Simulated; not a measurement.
# O7Ta2Ge2, PBE: a self-consistent calculation at fixed positions

Program: an electronic-structure code (development build), plane waves with its own PAW datasets. The cell is a known structure type with other elements put in, then strained and with its atoms displaced. It was generated, and needn't be a real material.

## Input

Lengths are in Å, energies in eV and positions fractional. Keys for the starting density, mixing and convergence are left out.

```yaml
crystal:
  lattice:
    - [-3.120399, -0.001075, 4.119395]
    - [0.966143, -4.539211, 0.000721]
    - [3.124061, 0.000545, 4.122163]
  atoms:
    - { symbol: O, position: [0.004056, 0.016745, 0.994148] }
    - { symbol: O, position: [0.580363, 0.77467, 0.42661] }
    - { symbol: O, position: [0.39753, 0.188883, 0.59269] }
    - { symbol: O, position: [0.918767, 0.299288, 0.391902] }
    - { symbol: O, position: [0.39747, 0.75317, 0.915688] }
    - { symbol: O, position: [0.09533, 0.714024, 0.617345] }
    - { symbol: O, position: [0.594555, 0.278096, 0.074971] }
    - { symbol: Ta, position: [0.313094, 0.478629, 0.309451] }
    - { symbol: Ta, position: [0.691525, 0.523099, 0.683452] }
    - { symbol: Ge, position: [0.759389, 0.094624, 0.250107] }
    - { symbol: Ge, position: [0.220454, 0.924714, 0.765851] }
kpoints:
  mp_grid: { grid: [4, 4, 4], shift: [0.0, 0.0, 0.0] }
magnetization:
  spin_polarized: false
scf:
  occupations: { method: fermi_dirac }
  lower_state_search: "off"
hamiltonian:
  pseudopotentials: { kind: paw }
  xc: pbe
basis:
  ecutwfc: 420
```

## Result

- Free energy: -32416.9963 eV per cell, -2946.9997 eV per atom (its zero depends on the PAW datasets)
- Energy extrapolated to zero smearing: -32416.8952 eV per cell
- Valence electrons: 96
- k-points at the start of the run: 36
- Spin: not polarised

Electrons near each atom are the smooth valence density's integral over a sphere (radii in Å: O 0.95, Ta 1.40, Ge 1.40). The spheres may overlap, only waves up to 11 Å⁻¹ are summed, and the values aren't ionic charges.

| Atom | Electrons |
|---|---|
| O 1 | 6.17 |
| O 2 | 6.05 |
| O 3 | 6.23 |
| O 4 | 6.08 |
| O 5 | 6.01 |
| O 6 | 6.12 |
| O 7 | 5.99 |
| Ta 8 | 11.72 |
| Ta 9 | 11.75 |
| Ge 10 | 16.90 |
| Ge 11 | 19.12 |

Long-wave Fourier components of the smooth valence density, as its integral over the cell times exp(-iG·r), in electrons:

| h k l | d, Å | Re | Im |
|---|---|---|---|
| 0 0 1 | 4.909 | -8.92 | 1.14 |
| 1 0 0 | 4.905 | -7.70 | -1.18 |
| 0 1 0 | 4.540 | 5.79 | -1.06 |
| 1 0 1 | 4.121 | 17.4 | 0.32 |
| 0 1 1 | 3.651 | -7.83 | 1.70 |
| 1 -1 0 | 3.649 | -4.78 | -1.51 |
| 0 1 -1 | 3.086 | 27.1 | -2.64 |
| 1 1 0 | 3.085 | 21.4 | -2.50 |
| 1 0 -1 | 3.054 | -14.6 | -2.20 |
| 1 1 1 | 3.051 | 34.7 | -0.38 |
| 1 -1 1 | 3.051 | 33.0 | 0.31 |
| 1 -1 -1 | 2.820 | -30.5 | -2.43 |
| 1 0 2 | 2.506 | 3.52 | 1.21 |
| 2 0 1 | 2.505 | 11.2 | -0.72 |

This state isn't known to be the ground state.
